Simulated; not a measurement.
# Cu2Ni4, BLYP: a self-consistent calculation at fixed positions

Program: an electronic-structure code (development build), plane waves with its own PAW datasets. The cell is a known structure type with other elements put in, then strained and with its atoms displaced. It was generated, and needn't be a real material.

## Input

Lengths are in Å, energies in eV and positions fractional. Keys for the starting density, mixing and convergence are left out.

```yaml
crystal:
  lattice:
    - [3.712925, -0.000136, -0.045032]
    - [-1.85658, 3.276635, 0.043507]
    - [-0.057873, 0.03115, 4.672858]
  atoms:
    - { symbol: Cu, position: [0.280267, 0.646407, 0.760872] }
    - { symbol: Cu, position: [0.681684, 0.325265, 0.30528] }
    - { symbol: Ni, position: [0.169903, 0.169758, 0.00762] }
    - { symbol: Ni, position: [0.010087, 0.97184, 0.537228] }
    - { symbol: Ni, position: [0.308804, 0.709031, 0.21962] }
    - { symbol: Ni, position: [0.667922, 0.267527, 0.766631] }
kpoints:
  mp_grid: { grid: [6, 6, 4], shift: [0.0, 0.5, 0.5] }
magnetization:
  spin_polarized: false
scf:
  occupations: { method: fermi_dirac }
  lower_state_search: "off"
hamiltonian:
  pseudopotentials: { kind: paw }
  xc: blyp
basis:
  ecutwfc: 420
```

## Result

- Free energy: -36654.4755 eV per cell, -6109.0793 eV per atom (its zero depends on the PAW datasets)
- Energy extrapolated to zero smearing: -36654.3355 eV per cell
- Valence electrons: 110
- k-points at the start of the run: 72
- Spin: not polarised

Electrons near each atom are the smooth valence density's integral over a sphere (radii in Å: Cu 1.40, Ni 1.38). The spheres may overlap, only waves up to 11 Å⁻¹ are summed, and the values aren't ionic charges.

| Atom | Electrons |
|---|---|
| Cu 1 | 20.42 |
| Cu 2 | 19.86 |
| Ni 3 | 19.15 |
| Ni 4 | 18.36 |
| Ni 5 | 18.80 |
| Ni 6 | 19.11 |

Long-wave Fourier components of the smooth valence density, as its integral over the cell times exp(-iG·r), in electrons:

| h k l | d, Å | Re | Im |
|---|---|---|---|
| 0 0 1 | 4.671 | 0.50 | 4.09 |
| 0 1 0 | 3.276 | -0.41 | -11.8 |
| 1 0 0 | 3.230 | -0.28 | -15.2 |
| 1 -1 0 | 3.230 | -14.4 | -3.97 |
| 0 1 1 | 2.699 | -3.95 | -5.48 |
| 1 -1 -1 | 2.692 | 4.73 | 7.02 |
| 1 0 -1 | 2.675 | -8.09 | -20.5 |
| 0 1 -1 | 2.666 | -6.73 | -9.49 |
| 1 0 1 | 2.639 | -4.01 | -12.9 |
| 1 -1 1 | 2.623 | -4.85 | 8.93 |
| 0 0 2 | 2.336 | -22.6 | 1.46 |
| 1 -1 -2 | 1.918 | 40.2 | 6.04 |
| 0 1 2 | 1.914 | 38.3 | -15.9 |
| 1 0 -2 | 1.906 | 38.9 | 1.64 |

This state isn't known to be the ground state.
